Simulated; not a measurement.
# Sr2, a composed functional: a self-consistent calculation at fixed positions

Program: an electronic-structure code (development build), plane waves with its own PAW datasets. The system is an isolated atom, molecule or cluster in a periodic box.

## Input

Lengths are in Å, energies in eV and positions fractional. Keys for the starting density, mixing and convergence are left out.

```yaml
crystal:
  lattice:
    - [12.192398, 0.0, 0.0]
    - [0.0, 12.319179, 0.0]
    - [0.0, 0.0, 9.9489]
  atoms:
    - { symbol: Sr, position: [0.368416622, 0.619479576, 0.519254459], spin: 1.0 }
    - { symbol: Sr, position: [0.631583378, 0.380520424, 0.480745541], spin: 1.0 }
kpoints:
  mp_grid: { grid: [1, 1, 1], shift: [0.0, 0.0, 0.0] }
magnetization:
  spin_polarized: true
scf:
  occupations: { method: gaussian, width: 0.0204 }
hamiltonian:
  pseudopotentials: { kind: paw }
  xc: { exchange: r2scan, correlation: pbe }
basis:
  ecutwfc: 500
```

## Result

- Free energy: -7105.6461 eV per cell, -3552.8230 eV per atom (its zero depends on the PAW datasets)
- Energy extrapolated to zero smearing: -7105.6461 eV per cell
- Valence electrons: 20
- k-points at the start of the run: 1 (the crystal's symmetry wasn't imposed)
- Spin: collinear
- Total spin moment of the cell: about 0.0 μB

Electrons near each atom are the smooth valence density's integral over a sphere (radii in Å: Sr 1.40). The spheres may overlap, only waves up to 11 Å⁻¹ are summed, and the values aren't ionic charges. The spin moments are the program's own, from other spheres that don't overlap.

| Atom | Electrons | Spin moment, μB |
|---|---|---|
| Sr 1 | 7.86 | -0.04 |
| Sr 2 | 7.86 | 0.04 |

Long-wave Fourier components of the smooth valence density, as its integral over the cell times exp(-iG·r), in electrons:

| h k l | d, Å | Re | Im |
|---|---|---|---|
| 0 1 0 | 12.319 | -13.5 | 0.00 |
| 1 0 0 | 12.192 | -12.5 | 0.00 |
| 0 0 1 | 9.949 | -17.8 | 0.00 |
| 1 1 0 | 8.666 | 17.4 | 0.00 |
| 1 -1 0 | 8.666 | -0.13 | 0.00 |
| 0 1 1 | 7.740 | 10.8 | 0.00 |
| 0 1 -1 | 7.740 | 13.6 | 0.00 |
| 1 0 1 | 7.708 | 12.8 | 0.00 |
| 1 0 -1 | 7.708 | 9.78 | 0.00 |
| 1 1 1 | 6.535 | -15.8 | 0.00 |
| 1 1 -1 | 6.535 | -15.6 | 0.00 |
| 1 -1 1 | 6.535 | -1.85 | 0.00 |
| 1 -1 -1 | 6.535 | 1.93 | 0.00 |
| 0 2 0 | 6.160 | 1.11 | 0.00 |

This state isn't known to be the ground state.
